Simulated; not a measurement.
# Si2Pt2Th, PBE: a self-consistent calculation at fixed positions

Program: an electronic-structure code (development build), plane waves with its own PAW datasets. The cell is a crystal's, with a point defect. It was generated, and needn't be a real material.

## Input

Lengths are in Å, energies in eV and positions fractional. Keys for the starting density, mixing and convergence are left out.

```yaml
crystal:
  lattice:
    - [0.051004, 4.289874, 0.046652]
    - [4.347273, 0.051004, 0.011451]
    - [2.185973, 2.116803, -4.960851]
  atoms:
    - { symbol: Si, position: [0.371305, 0.376367, 0.244486] }
    - { symbol: Si, position: [0.624735, 0.62466, 0.744296] }
    - { symbol: Pt, position: [0.757891, 0.243216, 0.502606] }
    - { symbol: Th, position: [0.246801, 0.747783, 0.501099] }
    - { symbol: Pt, position: [0.993145, 0.003127, 0.001543] }
kpoints:
  mp_grid: { grid: [5, 5, 4], shift: [0.0, 0.5, 0.0] }
magnetization:
  spin_polarized: false
scf:
  occupations: { method: fermi_dirac }
  lower_state_search: "off"
hamiltonian:
  pseudopotentials: { kind: paw }
  xc: pbe
basis:
  ecutwfc: 420
```

## Result

- Free energy: -39548.3344 eV per cell, -7909.6669 eV per atom (its zero depends on the PAW datasets)
- Energy extrapolated to zero smearing: -39548.2551 eV per cell
- Valence electrons: 56
- k-points at the start of the run: 51
- Spin: not polarised

Electrons near each atom are the smooth valence density's integral over a sphere (radii in Å: Si 1.40, Pt 1.40, Th 1.40). The spheres may overlap, only waves up to 11 Å⁻¹ are summed, and the values aren't ionic charges.

| Atom | Electrons |
|---|---|
| Si 1 | 3.80 |
| Si 2 | 3.94 |
| Pt 3 | 17.22 |
| Th 4 | 9.12 |
| Pt 5 | 16.68 |

Long-wave Fourier components of the smooth valence density, as its integral over the cell times exp(-iG·r), in electrons:

| h k l | d, Å | Re | Im |
|---|---|---|---|
| 0 0 1 | 4.989 | -7.76 | 0.16 |
| 0 1 0 | 3.992 | 11.1 | -7.43 |
| 0 1 1 | 3.978 | 10.3 | 6.71 |
| 1 0 0 | 3.971 | 11.4 | 7.73 |
| 1 0 1 | 3.909 | 9.60 | -6.88 |
| 1 1 1 | 3.089 | -1.72 | 0.41 |
| 1 -1 0 | 3.017 | -1.64 | 1.71 |
| 1 0 -1 | 2.656 | 10.2 | -6.15 |
| 1 1 0 | 2.649 | 21.8 | 0.24 |
| 0 1 -1 | 2.648 | 10.1 | 6.49 |
| 0 1 2 | 2.635 | 10.7 | -6.93 |
| 1 1 2 | 2.604 | 21.3 | -0.28 |
| 1 0 2 | 2.601 | 11.1 | 6.86 |
| 1 -1 -1 | 2.595 | 21.2 | -0.01 |

This state isn't known to be the ground state.
